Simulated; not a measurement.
# Lu2O6B2, r2SCAN0: a self-consistent calculation at fixed positions

Program: an electronic-structure code (development build), plane waves with its own PAW datasets. The cell matches entry 2300379 of the Crystallography Open Database, at 1.038 times its volume per atom.

## Input

Lengths are in Å, energies in eV and positions fractional. Keys for the starting density, mixing and convergence are left out.

```yaml
crystal:
  lattice:
    - [2.488823, 4.310762, 0.0]
    - [-2.488823, 4.310762, 0.0]
    - [-2.488823, 1.436917, 5.472544]
  atoms:
    - { symbol: Lu, position: [0.0, 0.0, 0.0] }
    - { symbol: Lu, position: [0.5, 0.0, 0.5] }
    - { symbol: O, position: [0.9713, 0.7787, 0.75] }
    - { symbol: O, position: [0.25, 0.2213, 0.75] }
    - { symbol: O, position: [0.5287, 0.5, 0.75] }
    - { symbol: O, position: [0.0287, 0.2213, 0.25] }
    - { symbol: O, position: [0.75, 0.7787, 0.25] }
    - { symbol: O, position: [0.4713, 0.5, 0.25] }
    - { symbol: B, position: [0.25, 0.5, 0.75] }
    - { symbol: B, position: [0.75, 0.5, 0.25] }
kpoints:
  mp_grid: { grid: [3, 3, 2], shift: [0, 0, 0] }
magnetization:
  spin_polarized: false
scf:
  occupations: { method: fermi_dirac }
hamiltonian:
  pseudopotentials: { kind: paw }
  xc: r2scan0
basis:
  ecutwfc: 500
```

## Result

The hybrid ran on the mesh above. Its free energy and density were then corrected to a 4×5×4 mesh, by adding the change that an r2SCAN run showed between the two meshes.

- Free energy: -33218.2544 eV per cell, -3321.8254 eV per atom (its zero depends on the PAW datasets)
- Valence electrons: 92
- k-points at the start of the run: 8
- Spin: not polarised

Electrons near each atom are the smooth valence density's integral over a sphere (radii in Å: Lu 1.40, O 0.95, B 1.15). The spheres may overlap, only waves up to 11 Å⁻¹ are summed, and the values aren't ionic charges.

| Atom | Electrons |
|---|---|
| Lu 1 | 22.85 |
| Lu 2 | 22.85 |
| O 3 | 5.94 |
| O 4 | 5.94 |
| O 5 | 5.94 |
| O 6 | 5.94 |
| O 7 | 5.94 |
| O 8 | 5.94 |
| B 9 | 5.18 |
| B 10 | 5.18 |

Long-wave Fourier components of the smooth valence density, as its integral over the cell times exp(-iG·r), in electrons:

| h k l | d, Å | Re | Im |
|---|---|---|---|
| 0 1 0 | 3.817 | 28.8 | 0.00 |
| 1 0 -1 | 3.817 | 28.8 | 0.00 |
| 1 1 1 | 3.817 | 28.8 | 0.00 |
| 1 1 -1 | 2.973 | 42.2 | 0.00 |
| 0 1 2 | 2.973 | 42.2 | 0.00 |
| 1 0 1 | 2.973 | 42.2 | 0.00 |
| 0 0 2 | 2.736 | 4.68 | 0.00 |
| 1 2 1 | 2.489 | 21.7 | 0.00 |
| 1 -1 -1 | 2.489 | 21.7 | 0.00 |
| 2 1 0 | 2.489 | 21.7 | 0.00 |
| 1 2 0 | 2.265 | -16.8 | 0.00 |
| 1 2 2 | 2.265 | 16.8 | 0.00 |
| 1 -1 0 | 2.265 | 16.8 | 0.00 |
| 1 -1 -2 | 2.265 | -16.8 | 0.00 |

This state isn't known to be the ground state.
